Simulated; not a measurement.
# YS, PBE: a self-consistent calculation at fixed positions

Program: an electronic-structure code (development build), plane waves with its own PAW datasets. The cell matches entry 1539528 of the Crystallography Open Database, at 0.983 times its volume per atom.

## Input

Lengths are in Å, energies in eV and positions fractional. Keys for the starting density, mixing and convergence are left out.

```yaml
crystal:
  lattice:
    - [0.0, 2.727984, 2.727984]
    - [2.727984, 0.0, 2.727984]
    - [2.727984, 2.727984, 0.0]
  atoms:
    - { symbol: "Y", position: [0.5, 0.5, 0.5] }
    - { symbol: S, position: [0.0, 0.0, 0.0] }
kpoints:
  mp_grid: { grid: [6, 6, 6], shift: [0.0, 0.0, 0.0] }
magnetization:
  spin_polarized: false
scf:
  occupations: { method: fermi_dirac }
  lower_state_search: "off"
hamiltonian:
  pseudopotentials: { kind: paw }
  xc: pbe
basis:
  ecutwfc: 420
```

## Result

- Free energy: -4754.8058 eV per cell, -2377.4029 eV per atom (its zero depends on the PAW datasets)
- Energy extrapolated to zero smearing: -4754.7975 eV per cell
- Valence electrons: 17
- k-points at the start of the run: 16
- Spin: not polarised

Electrons near each atom are the smooth valence density's integral over a sphere (radii in Å: Y 1.40, S 1.32). The spheres may overlap, only waves up to 11 Å⁻¹ are summed, and the values aren't ionic charges.

| Atom | Electrons |
|---|---|
| Y 1 | 9.01 |
| S 2 | 5.56 |

Long-wave Fourier components of the smooth valence density, as its integral over the cell times exp(-iG·r), in electrons:

| h k l | d, Å | Re | Im |
|---|---|---|---|
| 0 0 1 | 3.150 | -2.67 | 0.00 |
| 0 1 0 | 3.150 | -2.67 | 0.00 |
| 1 0 0 | 3.150 | -2.67 | 0.00 |
| 1 1 1 | 3.150 | -2.67 | 0.00 |
| 0 1 1 | 2.728 | 6.89 | 0.00 |
| 1 0 1 | 2.728 | 6.89 | 0.00 |
| 1 1 0 | 2.728 | 6.89 | 0.00 |
| 0 1 -1 | 1.929 | 3.29 | 0.00 |
| 1 0 -1 | 1.929 | 3.29 | 0.00 |
| 1 1 2 | 1.929 | 3.29 | 0.00 |
| 1 2 1 | 1.929 | 3.29 | 0.00 |
| 1 -1 0 | 1.929 | 3.29 | 0.00 |
| 2 1 1 | 1.929 | 3.29 | 0.00 |
| 0 1 2 | 1.645 | -1.60 | 0.00 |

This state isn't known to be the ground state.
